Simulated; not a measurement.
# Ru4F12, PBE: a self-consistent calculation at fixed positions

Program: an electronic-structure code (development build), plane waves with its own PAW datasets. The cell is strained, with displaced atoms. It was generated, and needn't be a real material.

## Input

Lengths are in Å, energies in eV and positions fractional. Keys for the starting density, mixing and convergence are left out.

```yaml
crystal:
  lattice:
    - [2.248924, -4.389923, -0.096586]
    - [5.556874, 2.807418, -4.165487]
    - [3.226259, 1.771939, 4.283454]
  atoms:
    - { symbol: Ru, position: [0.984796, 0.001197, 0.999737] }
    - { symbol: Ru, position: [0.504738, 0.509522, 0.49716] }
    - { symbol: Ru, position: [0.500582, 0.985438, 0.511997] }
    - { symbol: Ru, position: [0.01369, 0.49126, 0.986764] }
    - { symbol: F, position: [0.674074, 0.244026, 0.481548] }
    - { symbol: F, position: [0.154744, 0.751887, 0.99139] }
    - { symbol: F, position: [0.188136, 0.07894, 0.651134] }
    - { symbol: F, position: [0.684182, 0.576001, 0.18724] }
    - { symbol: F, position: [0.179246, 0.428763, 0.330573] }
    - { symbol: F, position: [0.686497, 0.904109, 0.840654] }
    - { symbol: F, position: [0.840997, 0.256772, 0.011319] }
    - { symbol: F, position: [0.322965, 0.740251, 0.487215] }
    - { symbol: F, position: [0.337972, 0.428151, 0.825902] }
    - { symbol: F, position: [0.840296, 0.923556, 0.33717] }
    - { symbol: F, position: [0.341795, 0.075945, 0.175857] }
    - { symbol: F, position: [0.844452, 0.568285, 0.686033] }
kpoints:
  mp_grid: { grid: [4, 3, 3], shift: [0.0, 0.0, 0.5] }
magnetization:
  spin_polarized: false
scf:
  occupations: { method: fermi_dirac }
  lower_state_search: "off"
hamiltonian:
  pseudopotentials: { kind: paw }
  xc: pbe
basis:
  ecutwfc: 420
```

## Result

- Free energy: -33205.6551 eV per cell, -2075.3534 eV per atom (its zero depends on the PAW datasets)
- Energy extrapolated to zero smearing: -33205.3648 eV per cell
- Valence electrons: 148
- k-points at the start of the run: 19
- Spin: not polarised

Electrons near each atom are the smooth valence density's integral over a sphere (radii in Å: Ru 1.40, F 0.96). The spheres may overlap, only waves up to 11 Å⁻¹ are summed, and the values aren't ionic charges.

| Atom | Electrons |
|---|---|
| Ru 1 | 15.09 |
| Ru 2 | 15.23 |
| Ru 3 | 15.14 |
| Ru 4 | 15.34 |
| F 5 | 6.65 |
| F 6 | 6.68 |
| F 7 | 6.69 |
| F 8 | 6.68 |
| F 9 | 6.70 |
| F 10 | 6.73 |
| F 11 | 6.71 |
| F 12 | 6.71 |
| F 13 | 6.71 |
| F 14 | 6.67 |
| F 15 | 6.67 |
| F 16 | 6.75 |

Long-wave Fourier components of the smooth valence density, as its integral over the cell times exp(-iG·r), in electrons:

| h k l | d, Å | Re | Im |
|---|---|---|---|
| 0 1 0 | 7.436 | -1.16 | 1.91 |
| 0 0 1 | 5.604 | -0.94 | -0.12 |
| 1 0 0 | 4.930 | 1.46 | 0.53 |
| 0 1 1 | 4.758 | -1.88 | -2.49 |
| 0 1 -1 | 4.237 | 0.83 | -0.60 |
| 1 1 0 | 4.146 | 0.71 | 0.76 |
| 1 -1 0 | 4.072 | -1.43 | 2.86 |
| 1 0 -1 | 3.769 | 44.8 | 0.49 |
| 0 2 0 | 3.718 | 47.1 | 1.74 |
| 1 0 1 | 3.637 | 45.6 | 2.68 |
| 1 -1 -1 | 3.454 | 0.15 | 1.56 |
| 1 1 1 | 3.394 | -1.66 | -0.22 |
| 0 2 1 | 3.285 | -2.61 | 4.54 |
| 1 1 -1 | 3.276 | -1.02 | 5.95 |

This state isn't known to be the ground state.
